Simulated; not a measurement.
# LiCs2Te6Ga, a composed functional: a self-consistent calculation at fixed positions

Program: an electronic-structure code (development build), plane waves with its own PAW datasets. The cell is a known structure type with other elements put in, at an estimated volume. It was generated, and needn't be a real material.

## Input

Lengths are in Å, energies in eV and positions fractional. Keys for the starting density, mixing and convergence are left out.

```yaml
crystal:
  lattice:
    - [3.770531, 6.530748, 0.0]
    - [-3.770531, 6.530748, 0.0]
    - [0.0, 0.0, 6.137596]
  atoms:
    - { symbol: Li, position: [0.0, 0.0, 0.5] }
    - { symbol: Cs, position: [0.3333, 0.3333, 0.2699] }
    - { symbol: Cs, position: [0.6666, 0.6667, 0.7301] }
    - { symbol: Te, position: [0.1388, 0.1392, 0.7618] }
    - { symbol: Te, position: [0.722, 0.1388, 0.7618] }
    - { symbol: Te, position: [0.1392, 0.722, 0.7618] }
    - { symbol: Te, position: [0.278, 0.8608, 0.2382] }
    - { symbol: Te, position: [0.8608, 0.8612, 0.2382] }
    - { symbol: Te, position: [0.8612, 0.278, 0.2382] }
    - { symbol: Ga, position: [0.0, 0.0, 0.0] }
kpoints:
  mp_grid: { grid: [2, 2, 2], shift: [0, 0, 0] }
magnetization:
  spin_polarized: false
scf:
  occupations: { method: fermi_dirac, width: 0.1164 }
hamiltonian:
  pseudopotentials: { kind: paw }
  xc:
    exchange: pbe
    correlation: pbe
    exx: [{ coeff: 0.187, omega: 1.089 }, { coeff: 0.108 }]
basis:
  ecutwfc: 420
```

## Result

The hybrid ran on the mesh above. Its free energy and density were then corrected to a 3×3×3 mesh, by adding the change that a PBE run showed between the two meshes.

- Free energy: -57226.6852 eV per cell, -5722.6685 eV per atom (its zero depends on the PAW datasets)
- Valence electrons: 130
- k-points at the start of the run: 6
- Spin: not polarised

Electrons near each atom are the smooth valence density's integral over a sphere (radii in Å: Li 1.40, Cs 1.40, Te 1.40, Ga 1.40). The spheres may overlap, only waves up to 11 Å⁻¹ are summed, and the values aren't ionic charges.

| Atom | Electrons |
|---|---|
| Li 1 | 4.00 |
| Cs 2 | 6.69 |
| Cs 3 | 6.69 |
| Te 4 | 14.24 |
| Te 5 | 14.24 |
| Te 6 | 14.24 |
| Te 7 | 14.24 |
| Te 8 | 14.24 |
| Te 9 | 14.24 |
| Ga 10 | 13.65 |

Long-wave Fourier components of the smooth valence density, as its integral over the cell times exp(-iG·r), in electrons:

| h k l | d, Å | Re | Im |
|---|---|---|---|
| 0 1 0 | 6.531 | 38.7 | 0.00 |
| 1 0 0 | 6.531 | 38.7 | 0.00 |
| 1 1 0 | 6.531 | 38.7 | 0.00 |
| 0 0 1 | 6.138 | 13.6 | 0.00 |
| 0 1 1 | 4.473 | 15.5 | 0.00 |
| 0 1 -1 | 4.473 | 6.65 | 0.00 |
| 1 0 1 | 4.473 | 15.5 | 0.00 |
| 1 0 -1 | 4.473 | 6.65 | 0.00 |
| 1 1 1 | 4.473 | 6.65 | 0.00 |
| 1 1 -1 | 4.473 | 15.5 | 0.00 |
| 1 2 0 | 3.771 | 4.51 | 0.11 |
| 1 -1 0 | 3.771 | 4.51 | 0.11 |
| 2 1 0 | 3.771 | 4.51 | -0.10 |
| 0 2 0 | 3.265 | -17.9 | 0.00 |

This state isn't known to be the ground state.
